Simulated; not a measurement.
# Ba2Ti2O6, PBE +U: a self-consistent calculation at fixed positions

Program: an electronic-structure code (development build), plane waves with its own PAW datasets. The cell matches entry 9014743 of the Crystallography Open Database, at 1.009 times its volume per atom.

## Input

Lengths are in Å, energies in eV and positions fractional. Keys for the starting density, mixing and convergence are left out.

```yaml
crystal:
  lattice:
    - [8.03116664, 0.0, 0.0]
    - [0.01128367, 4.01556326, 0.0]
    - [0.01128367, 0.01125358, 4.01555323]
  atoms:
    - { symbol: Ba, position: [0.0, 0.0, 0.0] }
    - { symbol: Ba, position: [0.5, 0.0, 0.0] }
    - { symbol: Ti, position: [0.2436, 0.4872, 0.4872] }
    - { symbol: Ti, position: [0.7436, 0.4872, 0.4872] }
    - { symbol: O, position: [0.25545, 0.5109, 0.0193] }
    - { symbol: O, position: [0.75545, 0.5109, 0.0193] }
    - { symbol: O, position: [0.00965, 0.5109, 0.5109] }
    - { symbol: O, position: [0.50965, 0.5109, 0.5109] }
    - { symbol: O, position: [0.25545, 0.0193, 0.5109] }
    - { symbol: O, position: [0.75545, 0.0193, 0.5109] }
kpoints:
  mp_grid: { grid: [3, 5, 5], shift: [0.0, 0.5, 0.5] }
magnetization:
  spin_polarized: false
scf:
  occupations: { method: fermi_dirac, width: 0.0613 }
hamiltonian:
  pseudopotentials: { kind: paw }
  xc: pbe
  hubbard:
    projectors: all-electron-ortho-atomic
    sites: [{ species: Ti, l: d, u_eff: 4.66 }]
basis:
  ecutwfc: 420
```

## Result

- Free energy: -20311.0722 eV per cell, -2031.1072 eV per atom (its zero depends on the PAW datasets)
- Energy extrapolated to zero smearing: -20311.0722 eV per cell
- Valence electrons: 80
- k-points at the start of the run: 24
- Spin: not polarised

Electrons near each atom are the smooth valence density's integral over a sphere (radii in Å: Ba 1.40, Ti 1.40, O 0.95). The spheres may overlap, only waves up to 11 Å⁻¹ are summed, and the values aren't ionic charges.

| Atom | Electrons |
|---|---|
| Ba 1 | 7.45 |
| Ba 2 | 7.45 |
| Ti 3 | 11.77 |
| Ti 4 | 11.77 |
| O 5 | 5.74 |
| O 6 | 5.74 |
| O 7 | 5.74 |
| O 8 | 5.74 |
| O 9 | 5.74 |
| O 10 | 5.74 |

Eigenvalues of the Hubbard occupation matrices (for one spin):

- Ti 3 3d: 0.17 0.18 0.18 0.29 0.29
- Ti 4 3d: 0.17 0.18 0.18 0.29 0.29

Long-wave Fourier components of the smooth valence density, as its integral over the cell times exp(-iG·r), in electrons:

| h k l | d, Å | Re | Im |
|---|---|---|---|
| 2 0 0 | 4.016 | -16.9 | -1.26 |
| 0 1 0 | 4.016 | -16.9 | -1.26 |
| 0 0 1 | 4.016 | -16.9 | -1.26 |
| 0 1 1 | 2.843 | 11.1 | 4.39 |
| 2 0 1 | 2.843 | 11.1 | 4.39 |
| 2 1 0 | 2.843 | 11.1 | 4.39 |
| 2 0 -1 | 2.836 | 11.0 | 0.00 |
| 2 -1 0 | 2.836 | 11.0 | 0.00 |
| 0 1 -1 | 2.836 | 11.0 | 0.00 |
| 2 1 1 | 2.325 | 14.0 | -8.47 |
| 2 -1 -1 | 2.316 | 14.2 | 2.84 |
| 2 1 -1 | 2.316 | 14.2 | -2.84 |
| 2 -1 1 | 2.316 | 14.2 | -2.84 |
| 4 0 0 | 2.008 | 29.4 | -1.67 |

This state isn't known to be the ground state.
